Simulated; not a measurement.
# Cl12Cs4Ag4, a composed functional: a self-consistent calculation at fixed positions

Program: an electronic-structure code (development build), plane waves with its own PAW datasets. The cell is strained, with displaced atoms. It was generated, and needn't be a real material.

## Input

Lengths are in Å, energies in eV and positions fractional. Keys for the starting density, mixing and convergence are left out.

```yaml
crystal:
  lattice:
    - [-3.641387, 10.896861, 5.474491]
    - [7.258522, -0.001878, -0.012423]
    - [3.637632, 3.616757, -5.445909]
  atoms:
    - { symbol: Cl, position: [0.121165, 0.214238, 0.110145] }
    - { symbol: Cl, position: [0.60104, 0.221547, 0.648988] }
    - { symbol: Cl, position: [0.101162, 0.783587, 0.131637] }
    - { symbol: Cl, position: [0.603814, 0.768866, 0.596392] }
    - { symbol: Cl, position: [0.411467, 0.792013, 0.374274] }
    - { symbol: Cl, position: [0.894761, 0.779952, 0.904679] }
    - { symbol: Cl, position: [0.404714, 0.236284, 0.385358] }
    - { symbol: Cl, position: [0.895334, 0.22341, 0.899883] }
    - { symbol: Cs, position: [0.371213, 0.265499, 0.883715] }
    - { symbol: Cs, position: [0.880673, 0.237706, 0.394684] }
    - { symbol: Cs, position: [0.103267, 0.728343, 0.653172] }
    - { symbol: Cs, position: [0.627378, 0.754205, 0.151458] }
    - { symbol: Ag, position: [0.25895, 0.528878, 0.232013] }
    - { symbol: Ag, position: [0.750329, 0.465494, 0.784025] }
    - { symbol: Ag, position: [0.002168, 0.010481, 0.999041] }
    - { symbol: Ag, position: [0.507694, 0.005633, 0.515836] }
    - { symbol: Cl, position: [0.156056, 0.314385, 0.556487] }
    - { symbol: Cl, position: [0.637098, 0.279692, 0.086951] }
    - { symbol: Cl, position: [0.346423, 0.714727, 0.926284] }
    - { symbol: Cl, position: [0.861805, 0.727203, 0.441881] }
kpoints:
  mp_grid: { grid: [2, 3, 3], shift: [0.5, 0.5, 0.5] }
magnetization:
  spin_polarized: false
scf:
  occupations: { method: fermi_dirac }
  lower_state_search: "off"
hamiltonian:
  pseudopotentials: { kind: paw }
  xc:
    exchange: { pbe: { weight: 1.0, kappa: 0.522, mu: 0.2295 } }
    correlation: { pbe: { weight: 1.0, beta: 0.0817 } }
basis:
  ecutwfc: 420
```

## Result

- Free energy: -65928.7174 eV per cell, -3296.4359 eV per atom (its zero depends on the PAW datasets)
- Energy extrapolated to zero smearing: -65928.7059 eV per cell
- Valence electrons: 196
- k-points at the start of the run: 9
- Spin: not polarised

Electrons near each atom are the smooth valence density's integral over a sphere (radii in Å: Cl 1.28, Cs 1.40, Ag 1.40). The spheres may overlap, only waves up to 11 Å⁻¹ are summed, and the values aren't ionic charges.

| Atom | Electrons |
|---|---|
| Cl 1 | 6.26 |
| Cl 2 | 6.23 |
| Cl 3 | 6.29 |
| Cl 4 | 6.26 |
| Cl 5 | 6.20 |
| Cl 6 | 6.27 |
| Cl 7 | 6.24 |
| Cl 8 | 6.31 |
| Cs 9 | 6.67 |
| Cs 10 | 6.67 |
| Cs 11 | 6.67 |
| Cs 12 | 6.67 |
| Ag 13 | 18.19 |
| Ag 14 | 18.02 |
| Ag 15 | 18.60 |
| Ag 16 | 18.39 |
| Cl 17 | 6.23 |
| Cl 18 | 6.25 |
| Cl 19 | 6.34 |
| Cl 20 | 6.19 |

Long-wave Fourier components of the smooth valence density, as its integral over the cell times exp(-iG·r), in electrons:

| h k l | d, Å | Re | Im |
|---|---|---|---|
| 1 0 0 | 12.101 | -1.08 | 0.70 |
| 0 0 1 | 6.484 | 5.90 | 0.09 |
| 0 1 1 | 6.223 | 3.86 | -2.94 |
| 1 -1 0 | 6.215 | -3.85 | 1.85 |
| 2 0 0 | 6.050 | 8.48 | -0.50 |
| 1 -1 -1 | 6.050 | 0.28 | 1.77 |
| 0 1 0 | 6.031 | 2.49 | -2.03 |
| 1 0 1 | 6.029 | 4.54 | -0.30 |
| 1 0 -1 | 5.447 | 65.7 | -2.42 |
| 2 -1 0 | 5.133 | 65.0 | -4.15 |
| 1 1 1 | 5.131 | 64.5 | -4.59 |
| 2 -1 -1 | 4.852 | 2.96 | -1.39 |
| 1 1 0 | 4.836 | 5.47 | 4.21 |
| 2 0 1 | 4.719 | -7.20 | 2.81 |

This state isn't known to be the ground state.
